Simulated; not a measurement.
# Mg2Ge4As2S8, PBEsol: a self-consistent calculation at fixed positions

Program: an electronic-structure code (development build), plane waves with its own PAW datasets. The cell is a known structure type with other elements put in, at an estimated volume. It was generated, and needn't be a real material.

## Input

Lengths are in Å, energies in eV and positions fractional. Keys for the starting density, mixing and convergence are left out.

```yaml
crystal:
  lattice:
    - [7.800375, 0.0, 0.0]
    - [0.0, 6.653501, 0.0]
    - [0.0, 0.0, 6.357336]
  atoms:
    - { symbol: Mg, position: [0.0, 0.6609, 0.4996] }
    - { symbol: Mg, position: [0.5, 0.3391, 0.9996] }
    - { symbol: Ge, position: [0.25186, 0.17587, 0.49469] }
    - { symbol: Ge, position: [0.24814, 0.82413, 0.99469] }
    - { symbol: Ge, position: [0.74814, 0.17587, 0.49469] }
    - { symbol: Ge, position: [0.75186, 0.82413, 0.99469] }
    - { symbol: As, position: [0.0, 0.32461, 0.0008] }
    - { symbol: As, position: [0.5, 0.67539, 0.5008] }
    - { symbol: S, position: [0.2345, 0.1606, 0.1266] }
    - { symbol: S, position: [0.2655, 0.8394, 0.6266] }
    - { symbol: S, position: [0.7655, 0.1606, 0.1266] }
    - { symbol: S, position: [0.7345, 0.8394, 0.6266] }
    - { symbol: S, position: [0.0, 0.3117, 0.6455] }
    - { symbol: S, position: [0.5, 0.6883, 0.1455] }
    - { symbol: S, position: [0.0, 0.6487, 0.1116] }
    - { symbol: S, position: [0.5, 0.3513, 0.6116] }
kpoints:
  mp_grid: { grid: [3, 3, 3], shift: [0.0, 0.5, 0.5] }
magnetization:
  spin_polarized: false
scf:
  occupations: { method: fermi_dirac }
  lower_state_search: "off"
hamiltonian:
  pseudopotentials: { kind: paw }
  xc: pbesol
basis:
  ecutwfc: 420
```

## Result

- Free energy: -37541.2975 eV per cell, -2346.3311 eV per atom (its zero depends on the PAW datasets)
- Energy extrapolated to zero smearing: -37541.1715 eV per cell
- Valence electrons: 154
- k-points at the start of the run: 8
- Spin: not polarised

Electrons near each atom are the smooth valence density's integral over a sphere (radii in Å: Mg 1.40, Ge 1.40, As 1.40, S 1.32). The spheres may overlap, only waves up to 11 Å⁻¹ are summed, and the values aren't ionic charges.

| Atom | Electrons |
|---|---|
| Mg 1 | 8.98 |
| Mg 2 | 8.98 |
| Ge 3 | 13.02 |
| Ge 4 | 13.02 |
| Ge 5 | 13.02 |
| Ge 6 | 13.02 |
| As 7 | 14.37 |
| As 8 | 14.37 |
| S 9 | 5.49 |
| S 10 | 5.49 |
| S 11 | 5.49 |
| S 12 | 5.49 |
| S 13 | 5.51 |
| S 14 | 5.51 |
| S 15 | 5.51 |
| S 16 | 5.51 |

Long-wave Fourier components of the smooth valence density, as its integral over the cell times exp(-iG·r), in electrons:

| h k l | d, Å | Re | Im |
|---|---|---|---|
| 0 1 0 | 6.654 | 1.92 | 0.00 |
| 1 1 0 | 5.062 | 0.00 | -10.3 |
| 1 -1 0 | 5.062 | 0.00 | 10.3 |
| 1 0 1 | 4.928 | 11.5 | -0.07 |
| 1 0 -1 | 4.928 | 11.5 | 0.07 |
| 0 1 1 | 4.596 | -1.07 | 5.50 |
| 0 1 -1 | 4.596 | 1.07 | 5.50 |
| 1 1 1 | 3.960 | -2.98 | 0.21 |
| 1 1 -1 | 3.960 | -2.98 | -0.21 |
| 1 -1 1 | 3.960 | -2.98 | 0.21 |
| 1 -1 -1 | 3.960 | -2.98 | -0.21 |
| 2 0 0 | 3.900 | -4.82 | 0.00 |
| 2 1 0 | 3.365 | -48.4 | 0.00 |
| 2 -1 0 | 3.365 | -48.4 | 0.00 |

This state isn't known to be the ground state.
